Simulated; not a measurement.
# SbBO4, RPBE: a self-consistent calculation at fixed positions

Program: an electronic-structure code (development build), plane waves with its own PAW datasets. The cell is a known structure type with other elements put in, then strained and with its atoms displaced. It was generated, and needn't be a real material.

## Input

Lengths are in Å, energies in eV and positions fractional. Keys for the starting density, mixing and convergence are left out.

```yaml
crystal:
  lattice:
    - [0.010431, 4.601897, -0.117196]
    - [4.657571, 0.010431, -0.021493]
    - [2.350384, 2.395494, -3.682143]
  atoms:
    - { symbol: Sb, position: [0.997992, 0.997033, 0.996149] }
    - { symbol: B, position: [0.745776, 0.249668, 0.491188] }
    - { symbol: O, position: [0.40631, 0.297854, 0.70517] }
    - { symbol: O, position: [0.709313, 0.129285, 0.271458] }
    - { symbol: O, position: [0.888658, 0.982614, 0.705942] }
    - { symbol: O, position: [0.015036, 0.600404, 0.282574] }
kpoints:
  mp_grid: { grid: [5, 5, 5], shift: [0.5, 0.0, 0.0] }
magnetization:
  spin_polarized: false
scf:
  occupations: { method: fermi_dirac }
  lower_state_search: "off"
hamiltonian:
  pseudopotentials: { kind: paw }
  xc: rpbe
basis:
  ecutwfc: 420
```

## Result

- Free energy: -8924.4775 eV per cell, -1487.4129 eV per atom (its zero depends on the PAW datasets)
- Energy extrapolated to zero smearing: -8924.4775 eV per cell
- Valence electrons: 42
- k-points at the start of the run: 63
- Spin: not polarised

Electrons near each atom are the smooth valence density's integral over a sphere (radii in Å: Sb 1.40, B 1.15, O 0.95). The spheres may overlap, only waves up to 11 Å⁻¹ are summed, and the values aren't ionic charges.

| Atom | Electrons |
|---|---|
| Sb 1 | 15.40 |
| B 2 | 4.27 |
| O 3 | 6.02 |
| O 4 | 5.98 |
| O 5 | 5.88 |
| O 6 | 5.94 |

Long-wave Fourier components of the smooth valence density, as its integral over the cell times exp(-iG·r), in electrons:

| h k l | d, Å | Re | Im |
|---|---|---|---|
| 1 0 1 | 3.969 | 13.7 | -5.94 |
| 0 1 1 | 3.930 | 13.0 | 7.13 |
| 0 1 0 | 3.898 | 13.2 | -6.39 |
| 1 0 0 | 3.793 | 13.5 | 6.51 |
| 0 0 1 | 3.609 | 4.01 | -0.07 |
| 1 1 1 | 3.279 | 7.34 | -0.14 |
| 1 -1 0 | 3.265 | 7.46 | -0.60 |
| 1 1 2 | 2.479 | 9.10 | -12.0 |
| 1 -1 1 | 2.457 | 7.76 | 13.2 |
| 1 -1 -1 | 2.387 | 7.12 | -12.4 |
| 1 1 0 | 2.378 | 8.54 | 12.4 |
| 0 2 1 | 2.329 | -2.43 | 0.51 |
| 2 0 1 | 2.299 | -2.28 | 0.49 |
| 1 0 2 | 2.177 | 3.73 | -1.04 |

This state isn't known to be the ground state.
